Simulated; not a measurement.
# LaCuGa3, ωPBEh: a self-consistent calculation at fixed positions

Program: an electronic-structure code (development build), plane waves with its own PAW datasets. The cell matches entry 4344611 of the Crystallography Open Database, at 1.028 times its volume per atom.

## Input

Lengths are in Å, energies in eV and positions fractional. Keys for the starting density, mixing and convergence are left out.

```yaml
crystal:
  lattice:
    - [0.0, 4.322889, 0.0]
    - [4.322889, 0.0, 0.0]
    - [2.161445, 2.161445, -5.271892]
  atoms:
    - { symbol: La, position: [0.1336, 0.1336, 0.7328] }
    - { symbol: Cu, position: [0.5204, 0.5204, 0.9592] }
    - { symbol: Ga, position: [0.8827, 0.3827, 0.2346] }
    - { symbol: Ga, position: [0.3827, 0.8827, 0.2346] }
    - { symbol: Ga, position: [0.7515, 0.7515, 0.497] }
kpoints:
  mp_grid: { grid: [3, 3, 2], shift: [0, 0, 0] }
magnetization:
  spin_polarized: false
scf:
  occupations: { method: fermi_dirac }
hamiltonian:
  pseudopotentials: { kind: paw }
  xc: wpbeh
basis:
  ecutwfc: 420
```

## Result

The hybrid ran on the mesh above. Its free energy and density were then corrected to a 5×5×4 mesh, by adding the change that a PBE run showed between the two meshes.

- Free energy: -24227.9128 eV per cell, -4845.5826 eV per atom (its zero depends on the PAW datasets)
- Valence electrons: 69
- k-points at the start of the run: 8
- Spin: not polarised

Electrons near each atom are the smooth valence density's integral over a sphere (radii in Å: La 1.40, Cu 1.40, Ga 1.40). The spheres may overlap, only waves up to 11 Å⁻¹ are summed, and the values aren't ionic charges.

| Atom | Electrons |
|---|---|
| La 1 | 8.15 |
| Cu 2 | 18.65 |
| Ga 3 | 12.09 |
| Ga 4 | 12.09 |
| Ga 5 | 12.26 |

Long-wave Fourier components of the smooth valence density, as its integral over the cell times exp(-iG·r), in electrons:

| h k l | d, Å | Re | Im |
|---|---|---|---|
| 0 0 1 | 5.272 | 6.80 | -10.8 |
| 0 1 0 | 4.000 | -12.1 | 8.12 |
| 1 0 0 | 4.000 | -12.1 | 8.12 |
| 0 1 1 | 4.000 | -12.1 | -8.12 |
| 1 0 1 | 4.000 | -12.1 | -8.12 |
| 1 1 1 | 3.057 | 9.51 | 0.00 |
| 1 -1 0 | 3.057 | 9.51 | 0.00 |
| 0 1 2 | 2.727 | -15.8 | 5.28 |
| 0 1 -1 | 2.727 | -15.8 | -5.28 |
| 1 0 2 | 2.727 | -15.8 | 5.28 |
| 1 0 -1 | 2.727 | -15.8 | -5.28 |
| 1 1 0 | 2.644 | 2.84 | -23.2 |
| 1 1 2 | 2.644 | 2.85 | 23.1 |
| 1 -1 1 | 2.644 | 2.85 | 23.2 |

This state isn't known to be the ground state.
